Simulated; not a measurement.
# N2F6H6Ga2, a composed functional: a self-consistent calculation at fixed positions

Program: an electronic-structure code (development build), plane waves with its own PAW datasets. The cell is strained, with displaced atoms. It was generated, and needn't be a real material.

## Input

Lengths are in Å, energies in eV and positions fractional. Keys for the starting density, mixing and convergence are left out.

```yaml
crystal:
  lattice:
    - [-5.495668, 0.005097, -0.000339]
    - [0.005097, -5.48682, -0.001685]
    - [-0.002241, 2.744936, 4.981771]
  atoms:
    - { symbol: "N", position: [0.755709, 0.347304, 0.179612] }
    - { symbol: "N", position: [0.233106, 0.842206, 0.186354] }
    - { symbol: F, position: [0.718259, 0.956976, 0.416383] }
    - { symbol: F, position: [0.284222, 0.461073, 0.402722] }
    - { symbol: F, position: [0.513032, 0.39851, 0.815477] }
    - { symbol: F, position: [0.506946, 0.917603, 0.817301] }
    - { symbol: H, position: [0.717528, 0.542886, 0.277008] }
    - { symbol: H, position: [0.296315, 0.707836, 0.263265] }
    - { symbol: H, position: [0.285931, 0.046874, 0.26744] }
    - { symbol: H, position: [0.72102, 0.221896, 0.27525] }
    - { symbol: Ga, position: [0.755137, 0.155902, 0.803998] }
    - { symbol: Ga, position: [0.254233, 0.664088, 0.816879] }
    - { symbol: H, position: [0.939235, 0.36047, 0.230818] }
    - { symbol: H, position: [0.075844, 0.870362, 0.236165] }
    - { symbol: F, position: [0.999265, 0.381482, 0.763674] }
    - { symbol: F, position: [0.996345, 0.890455, 0.784649] }
kpoints:
  mp_grid: { grid: [4, 4, 4], shift: [0.5, 0.0, 0.0] }
magnetization:
  spin_polarized: false
scf:
  occupations: { method: gaussian, width: 0.0591 }
  lower_state_search: "off"
hamiltonian:
  pseudopotentials: { kind: paw }
  xc:
    exchange: { pbe: { weight: 1.0, kappa: 0.93, mu: 0.1009 } }
    correlation: pbe
basis:
  ecutwfc: 420
```

## Result

- Free energy: -13084.3571 eV per cell, -817.7723 eV per atom (its zero depends on the PAW datasets)
- Energy extrapolated to zero smearing: -13084.3571 eV per cell
- Valence electrons: 84
- k-points at the start of the run: 32
- Spin: not polarised

Electrons near each atom are the smooth valence density's integral over a sphere (radii in Å: N 1.02, F 0.96, H 0.66, Ga 1.40). The spheres may overlap, only waves up to 11 Å⁻¹ are summed, and the values aren't ionic charges.

| Atom | Electrons |
|---|---|
| N 1 | 5.55 |
| N 2 | 5.64 |
| F 3 | 6.68 |
| F 4 | 6.65 |
| F 5 | 6.75 |
| F 6 | 6.74 |
| H 7 | 1.04 |
| H 8 | 0.81 |
| H 9 | 0.91 |
| H 10 | 0.82 |
| Ga 11 | 13.30 |
| Ga 12 | 12.73 |
| H 13 | 0.91 |
| H 14 | 1.22 |
| F 15 | 6.73 |
| F 16 | 6.73 |

Long-wave Fourier components of the smooth valence density, as its integral over the cell times exp(-iG·r), in electrons:

| h k l | d, Å | Re | Im |
|---|---|---|---|
| 1 0 0 | 5.496 | -1.32 | 1.05 |
| 0 0 1 | 4.981 | 7.71 | 25.3 |
| 0 1 -1 | 4.807 | -0.76 | -0.92 |
| 0 1 0 | 4.805 | 0.94 | -0.47 |
| 1 0 -1 | 3.691 | 1.11 | -1.77 |
| 1 0 1 | 3.690 | -2.20 | 0.56 |
| 1 -1 1 | 3.621 | -19.9 | -18.0 |
| 1 -1 0 | 3.620 | -20.9 | 15.9 |
| 1 1 -1 | 3.615 | 20.1 | -16.3 |
| 1 1 0 | 3.614 | 21.6 | 15.9 |
| 0 1 -2 | 2.842 | 1.48 | 0.80 |
| 0 1 1 | 2.840 | 1.10 | 1.99 |
| 2 0 0 | 2.748 | -13.4 | -0.29 |
| 0 2 -1 | 2.743 | -13.4 | 2.08 |

This state isn't known to be the ground state.
